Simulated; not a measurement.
# Rb2Fe4S6, PBE +U: a self-consistent calculation at fixed positions

Program: an electronic-structure code (development build), plane waves with its own PAW datasets. The cell is disordered. It was generated, and needn't be a real material.

## Input

Lengths are in Å, energies in eV and positions fractional. Keys for the starting density, mixing and convergence are left out.

```yaml
crystal:
  lattice:
    - [7.14881, 0.582773, 0.281995]
    - [-1.143914, 6.228344, -0.40717]
    - [0.004019, 0.793342, 6.569932]
  atoms:
    - { symbol: Rb, position: [0.434362, 0.540877, 0.512336] }
    - { symbol: Rb, position: [0.966835, 0.826613, 0.466341] }
    - { symbol: Fe, position: [0.937472, 0.016358, 0.940117], spin: 4.0 }
    - { symbol: Fe, position: [0.819011, 0.310749, 0.344798], spin: -4.0 }
    - { symbol: Fe, position: [0.124789, 0.405803, 0.053128], spin: 4.0 }
    - { symbol: Fe, position: [0.418706, 0.069045, 0.798813], spin: -4.0 }
    - { symbol: S, position: [0.306003, 0.785241, 0.104595] }
    - { symbol: S, position: [0.005468, 0.361817, 0.68078] }
    - { symbol: S, position: [0.690333, 0.302084, 0.973278] }
    - { symbol: S, position: [0.361205, 0.154471, 0.214906] }
    - { symbol: S, position: [0.68528, 0.688418, 0.884243] }
    - { symbol: S, position: [0.62775, 0.933158, 0.184058] }
kpoints:
  mp_grid: { grid: [3, 3, 3], shift: [0.0, 0.5, 0.0] }
magnetization:
  spin_polarized: true
scf:
  occupations: { method: fermi_dirac }
  lower_state_search: "off"
hamiltonian:
  pseudopotentials: { kind: paw }
  xc: pbe
  hubbard:
    projectors: all-electron-ortho-atomic
    sites: [{ species: Fe, l: d, u: 2.6, j: 0.91 }]
basis:
  ecutwfc: 420
```

## Result

- Free energy: -29860.4415 eV per cell, -2488.3701 eV per atom (its zero depends on the PAW datasets)
- Energy extrapolated to zero smearing: -29860.3190 eV per cell
- Valence electrons: 118
- k-points at the start of the run: 14
- Spin: collinear
- Total spin moment of the cell: about 0.5 μB

Electrons near each atom are the smooth valence density's integral over a sphere (radii in Å: Rb 1.40, Fe 1.40, S 1.32). The spheres may overlap, only waves up to 11 Å⁻¹ are summed, and the values aren't ionic charges. The spin moments are the program's own, from other spheres that don't overlap.

| Atom | Electrons | Spin moment, μB |
|---|---|---|
| Rb 1 | 7.48 | -0.01 |
| Rb 2 | 7.48 | 0.00 |
| Fe 3 | 14.93 | 3.10 |
| Fe 4 | 14.95 | -2.88 |
| Fe 5 | 14.94 | 3.07 |
| Fe 6 | 14.90 | -2.88 |
| S 7 | 5.18 | 0.01 |
| S 8 | 5.16 | 0.06 |
| S 9 | 5.09 | 0.06 |
| S 10 | 5.13 | -0.04 |
| S 11 | 5.12 | 0.04 |
| S 12 | 5.18 | 0.03 |

Long-wave Fourier components of the smooth valence density, as its integral over the cell times exp(-iG·r), in electrons:

| h k l | d, Å | Re | Im |
|---|---|---|---|
| 1 0 0 | 7.130 | 10.6 | 4.22 |
| 0 0 1 | 6.598 | 23.0 | -2.40 |
| 0 1 0 | 6.301 | 8.19 | -22.2 |
| 1 -1 0 | 4.989 | -9.61 | 10.0 |
| 1 0 1 | 4.982 | 11.9 | -15.2 |
| 1 0 -1 | 4.714 | 0.16 | -0.21 |
| 0 1 1 | 4.698 | 8.89 | 6.84 |
| 1 1 0 | 4.492 | -3.07 | -3.86 |
| 0 1 -1 | 4.428 | 17.1 | -19.5 |
| 1 -1 -1 | 3.996 | -5.85 | 1.86 |
| 1 -1 1 | 3.964 | 12.0 | 22.6 |
| 1 1 1 | 3.854 | -14.6 | -6.38 |
| 1 1 -1 | 3.587 | -10.5 | 12.5 |
| 2 0 0 | 3.565 | 10.7 | 19.4 |

This state isn't known to be the ground state.
